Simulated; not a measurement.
# Ge2Mg2Tm, a composed functional: a self-consistent calculation at fixed positions

Program: an electronic-structure code (development build), plane waves with its own PAW datasets. The cell is a known structure type with other elements put in, then strained and with its atoms displaced. It was generated, and needn't be a real material.

## Input

Lengths are in Å, energies in eV and positions fractional. Keys for the starting density, mixing and convergence are left out.

```yaml
crystal:
  lattice:
    - [2.048415, 3.656971, -0.0847]
    - [-2.170948, 3.727715, -0.028481]
    - [-0.089972, -0.104577, 6.761476]
  atoms:
    - { symbol: Ge, position: [0.317807, 0.341732, 0.253344] }
    - { symbol: Ge, position: [0.651997, 0.676544, 0.737251] }
    - { symbol: Mg, position: [0.330831, 0.337727, 0.641002] }
    - { symbol: Mg, position: [0.652541, 0.663507, 0.351407] }
    - { symbol: Tm, position: [0.011581, 0.985638, 0.000528] }
kpoints:
  mp_grid: { grid: [5, 5, 3], shift: [0.0, 0.5, 0.5] }
magnetization:
  spin_polarized: false
scf:
  occupations: { method: cold, width: 0.1435 }
  lower_state_search: "off"
hamiltonian:
  pseudopotentials: { kind: paw }
  xc: { exchange: { slater: 0.32, rpw86: 0.68 }, correlation: vwn5 }
basis:
  ecutwfc: 420
```

## Result

- Free energy: -25435.9294 eV per cell, -5087.1859 eV per atom (its zero depends on the PAW datasets)
- Energy extrapolated to zero smearing: -25435.9641 eV per cell
- Valence electrons: 71
- k-points at the start of the run: 38
- Spin: not polarised

Electrons near each atom are the smooth valence density's integral over a sphere (radii in Å: Ge 1.40, Mg 1.40, Tm 1.40). The spheres may overlap, only waves up to 11 Å⁻¹ are summed, and the values aren't ionic charges.

| Atom | Electrons |
|---|---|
| Ge 1 | 13.24 |
| Ge 2 | 13.22 |
| Mg 3 | 9.27 |
| Mg 4 | 9.29 |
| Tm 5 | 20.90 |

Long-wave Fourier components of the smooth valence density, as its integral over the cell times exp(-iG·r), in electrons:

| h k l | d, Å | Re | Im |
|---|---|---|---|
| 0 0 1 | 6.757 | 8.44 | -0.38 |
| 0 1 0 | 3.716 | -1.43 | 2.25 |
| 1 1 0 | 3.689 | -0.44 | -0.44 |
| 1 0 0 | 3.608 | -1.55 | -2.72 |
| 0 0 2 | 3.379 | -7.63 | -1.52 |
| 1 1 -1 | 3.282 | 13.9 | 0.56 |
| 0 1 1 | 3.267 | 13.9 | 2.22 |
| 0 1 -1 | 3.244 | 29.4 | 0.09 |
| 1 0 -1 | 3.236 | 29.5 | -0.10 |
| 1 1 1 | 3.196 | 27.9 | 0.98 |
| 1 0 1 | 3.133 | 13.8 | -2.23 |
| 1 1 -2 | 2.532 | 14.5 | 0.11 |
| 1 0 -2 | 2.515 | 33.6 | -0.59 |
| 0 1 2 | 2.510 | 15.0 | 0.79 |

This state isn't known to be the ground state.
